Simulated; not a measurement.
# Bi2O4Br2F2, r2SCAN: a self-consistent calculation at fixed positions

Program: an electronic-structure code (development build), plane waves with its own PAW datasets. The cell is a known structure type with other elements put in, at an estimated volume. It was generated, and needn't be a real material.

## Input

Lengths are in Å, energies in eV and positions fractional. Keys for the starting density, mixing and convergence are left out.

```yaml
crystal:
  lattice:
    - [5.457617, 0.0, 0.0]
    - [2.728809, -6.067668, 0.0]
    - [0.0, 0.0, -5.342553]
  atoms:
    - { symbol: Bi, position: [0.0796, 0.8408, 0.75] }
    - { symbol: Bi, position: [0.9204, 0.1592, 0.25] }
    - { symbol: O, position: [0.247, 0.0, 0.0] }
    - { symbol: O, position: [0.753, 0.0, 0.5] }
    - { symbol: O, position: [0.753, 0.0, 0.0] }
    - { symbol: O, position: [0.247, 0.0, 0.5] }
    - { symbol: Br, position: [0.7456, 0.5088, 0.75] }
    - { symbol: Br, position: [0.2544, 0.4912, 0.25] }
    - { symbol: F, position: [0.3943, 0.2114, 0.75] }
    - { symbol: F, position: [0.6057, 0.7886, 0.25] }
kpoints:
  mp_grid: { grid: [4, 3, 4], shift: [0.0, 0.0, 0.5] }
magnetization:
  spin_polarized: false
scf:
  occupations: { method: fermi_dirac, width: 0.1038 }
  lower_state_search: "off"
hamiltonian:
  pseudopotentials: { kind: paw }
  xc: r2scan
basis:
  ecutwfc: 500
```

## Result

- Free energy: -34284.8563 eV per cell, -3428.4856 eV per atom (its zero depends on the PAW datasets)
- Energy extrapolated to zero smearing: -34284.5803 eV per cell
- Valence electrons: 82
- k-points at the start of the run: 14
- Spin: not polarised

Electrons near each atom are the smooth valence density's integral over a sphere (radii in Å: Bi 1.40, O 0.95, Br 1.40, F 0.96). The spheres may overlap, only waves up to 11 Å⁻¹ are summed, and the values aren't ionic charges.

| Atom | Electrons |
|---|---|
| Bi 1 | 12.85 |
| Bi 2 | 12.85 |
| O 3 | 5.51 |
| O 4 | 5.51 |
| O 5 | 5.51 |
| O 6 | 5.51 |
| Br 7 | 5.86 |
| Br 8 | 5.86 |
| F 9 | 6.44 |
| F 10 | 6.44 |

Long-wave Fourier components of the smooth valence density, as its integral over the cell times exp(-iG·r), in electrons:

| h k l | d, Å | Re | Im |
|---|---|---|---|
| 0 1 0 | 6.068 | 27.6 | 0.00 |
| 1 0 0 | 4.977 | 9.61 | 0.00 |
| 1 1 0 | 4.977 | 9.61 | 0.00 |
| 0 1 1 | 4.010 | -5.21 | 0.00 |
| 0 1 -1 | 4.010 | 5.21 | 0.00 |
| 1 0 1 | 3.642 | 8.65 | 0.00 |
| 1 0 -1 | 3.642 | -8.65 | 0.00 |
| 1 1 1 | 3.642 | -8.65 | 0.00 |
| 1 1 -1 | 3.642 | 8.65 | 0.00 |
| 1 2 0 | 3.250 | 6.68 | 0.00 |
| 1 -1 0 | 3.250 | 6.68 | 0.00 |
| 0 2 0 | 3.034 | 7.19 | 0.00 |
| 1 2 1 | 2.776 | -28.6 | 0.00 |
| 1 2 -1 | 2.776 | 28.6 | 0.00 |

This state isn't known to be the ground state.
